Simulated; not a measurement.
# Tl2Pr6, PBE: a self-consistent calculation at fixed positions

Program: an electronic-structure code (development build), plane waves with its own PAW datasets. The cell matches entry 1538090 of the Crystallography Open Database, at 0.995 times its volume per atom.

## Input

Lengths are in Å, energies in eV and positions fractional. Keys for the starting density, mixing and convergence are left out.

```yaml
crystal:
  lattice:
    - [5.00136161, 5.00136161, 0.0]
    - [0.0, 5.00136161, 5.00136161]
    - [5.00136161, 0.0, 5.00136161]
  atoms:
    - { symbol: Tl, position: [0.0, 0.0, 0.0] }
    - { symbol: Tl, position: [0.5, 0.5, 0.5] }
    - { symbol: Pr, position: [0.0, 0.5, 0.0], spin: 2.0 }
    - { symbol: Pr, position: [0.5, 0.0, 0.5], spin: 2.0 }
    - { symbol: Pr, position: [0.0, 0.0, 0.5], spin: 2.0 }
    - { symbol: Pr, position: [0.5, 0.5, 0.0], spin: 2.0 }
    - { symbol: Pr, position: [0.0, 0.5, 0.5], spin: 2.0 }
    - { symbol: Pr, position: [0.5, 0.0, 0.0], spin: 2.0 }
kpoints:
  mp_grid: { grid: [3, 3, 3], shift: [0.0, 0.0, 0.0] }
magnetization:
  spin_polarized: true
scf:
  occupations: { method: fermi_dirac }
hamiltonian:
  pseudopotentials: { kind: paw }
  xc: pbe
basis:
  ecutwfc: 420
```

## Result

- Free energy: -64497.5897 eV per cell, -8062.1987 eV per atom (its zero depends on the PAW datasets)
- Energy extrapolated to zero smearing: -64497.0650 eV per cell
- Valence electrons: 104
- k-points at the start of the run: 14 (the crystal's symmetry wasn't imposed)
- Spin: collinear
- Total spin moment of the cell: about 16.3 μB

Electrons near each atom are the smooth valence density's integral over a sphere (radii in Å: Tl 1.40, Pr 1.40). The spheres may overlap, only waves up to 11 Å⁻¹ are summed, and the values aren't ionic charges. The spin moments are the program's own, from other spheres that don't overlap.

| Atom | Electrons | Spin moment, μB |
|---|---|---|
| Tl 1 | 11.37 | -0.06 |
| Tl 2 | 11.37 | -0.06 |
| Pr 3 | 10.50 | 2.50 |
| Pr 4 | 10.50 | 2.51 |
| Pr 5 | 10.50 | 2.51 |
| Pr 6 | 10.50 | 2.51 |
| Pr 7 | 10.50 | 2.51 |
| Pr 8 | 10.50 | 2.50 |

Long-wave Fourier components of the smooth valence density, as its integral over the cell times exp(-iG·r), in electrons:

| h k l | d, Å | Re | Im |
|---|---|---|---|
| 0 1 1 | 5.001 | 1.83 | 0.00 |
| 1 0 1 | 5.001 | 1.83 | 0.00 |
| 1 1 0 | 5.001 | 1.83 | 0.00 |
| 0 1 -1 | 3.537 | 2.64 | 0.00 |
| 1 0 -1 | 3.537 | 2.64 | 0.00 |
| 1 1 2 | 3.537 | 2.64 | 0.00 |
| 1 2 1 | 3.537 | 2.64 | 0.00 |
| 1 -1 0 | 3.537 | 2.64 | 0.00 |
| 2 1 1 | 3.537 | 2.64 | 0.00 |
| 0 0 2 | 2.888 | 44.9 | 0.00 |
| 0 2 0 | 2.888 | 44.9 | 0.00 |
| 2 0 0 | 2.888 | 44.9 | 0.00 |
| 2 2 2 | 2.888 | 44.9 | 0.00 |
| 0 2 2 | 2.501 | 36.1 | 0.00 |

This state isn't known to be the ground state. An open f shell has many self-consistent states, and a run often ends in a higher one.
